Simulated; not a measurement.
# Li3LaSb2, r2SCAN: a self-consistent calculation at fixed positions

Program: an electronic-structure code (development build), plane waves with its own PAW datasets. The cell is a known structure type with other elements put in, at an estimated volume. It was generated, and needn't be a real material.

## Input

Lengths are in Å, energies in eV and positions fractional. Keys for the starting density, mixing and convergence are left out.

```yaml
crystal:
  lattice:
    - [4.564026, 0.0, 0.0]
    - [-2.282013, 3.952567, 0.0]
    - [0.0, 0.0, 7.323314]
  atoms:
    - { symbol: Li, position: [0.3333, 0.6667, 0.646] }
    - { symbol: Li, position: [0.6667, 0.3333, 0.354] }
    - { symbol: Li, position: [0.0, 0.0, 0.5] }
    - { symbol: La, position: [0.0, 0.0, 0.0] }
    - { symbol: Sb, position: [0.3333, 0.6667, 0.25575] }
    - { symbol: Sb, position: [0.6667, 0.3333, 0.74425] }
kpoints:
  mp_grid: { grid: [5, 5, 3], shift: [0.0, 0.0, 0.5] }
magnetization:
  spin_polarized: false
scf:
  occupations: { method: gaussian, width: 0.0291 }
  lower_state_search: "off"
hamiltonian:
  pseudopotentials: { kind: paw }
  xc: r2scan
basis:
  ecutwfc: 500
```

## Result

- Free energy: -19884.4511 eV per cell, -3314.0752 eV per atom (its zero depends on the PAW datasets)
- Energy extrapolated to zero smearing: -19884.4511 eV per cell
- Valence electrons: 50
- k-points at the start of the run: 24
- Spin: not polarised

Electrons near each atom are the smooth valence density's integral over a sphere (radii in Å: Li 1.40, La 1.40, Sb 1.40). The spheres may overlap, only waves up to 11 Å⁻¹ are summed, and the values aren't ionic charges.

| Atom | Electrons |
|---|---|
| Li 1 | 2.81 |
| Li 2 | 2.81 |
| Li 3 | 2.52 |
| La 4 | 8.17 |
| Sb 5 | 13.31 |
| Sb 6 | 13.31 |

Long-wave Fourier components of the smooth valence density, as its integral over the cell times exp(-iG·r), in electrons:

| h k l | d, Å | Re | Im |
|---|---|---|---|
| 0 0 1 | 7.323 | 2.10 | 0.00 |
| 0 1 0 | 3.953 | -5.17 | 0.00 |
| 1 0 0 | 3.953 | -5.17 | 0.00 |
| 1 -1 0 | 3.953 | -5.18 | 0.00 |
| 0 0 2 | 3.662 | -14.5 | 0.00 |
| 0 1 1 | 3.478 | 19.2 | 0.00 |
| 0 1 -1 | 3.478 | -10.1 | 0.00 |
| 1 0 1 | 3.478 | -10.1 | 0.00 |
| 1 0 -1 | 3.478 | 19.2 | 0.00 |
| 1 -1 1 | 3.478 | 19.2 | 0.00 |
| 1 -1 -1 | 3.478 | -10.0 | 0.00 |
| 0 1 2 | 2.686 | 15.4 | 0.00 |
| 0 1 -2 | 2.686 | 11.4 | 0.00 |
| 1 0 2 | 2.686 | 11.4 | 0.00 |

This state isn't known to be the ground state.
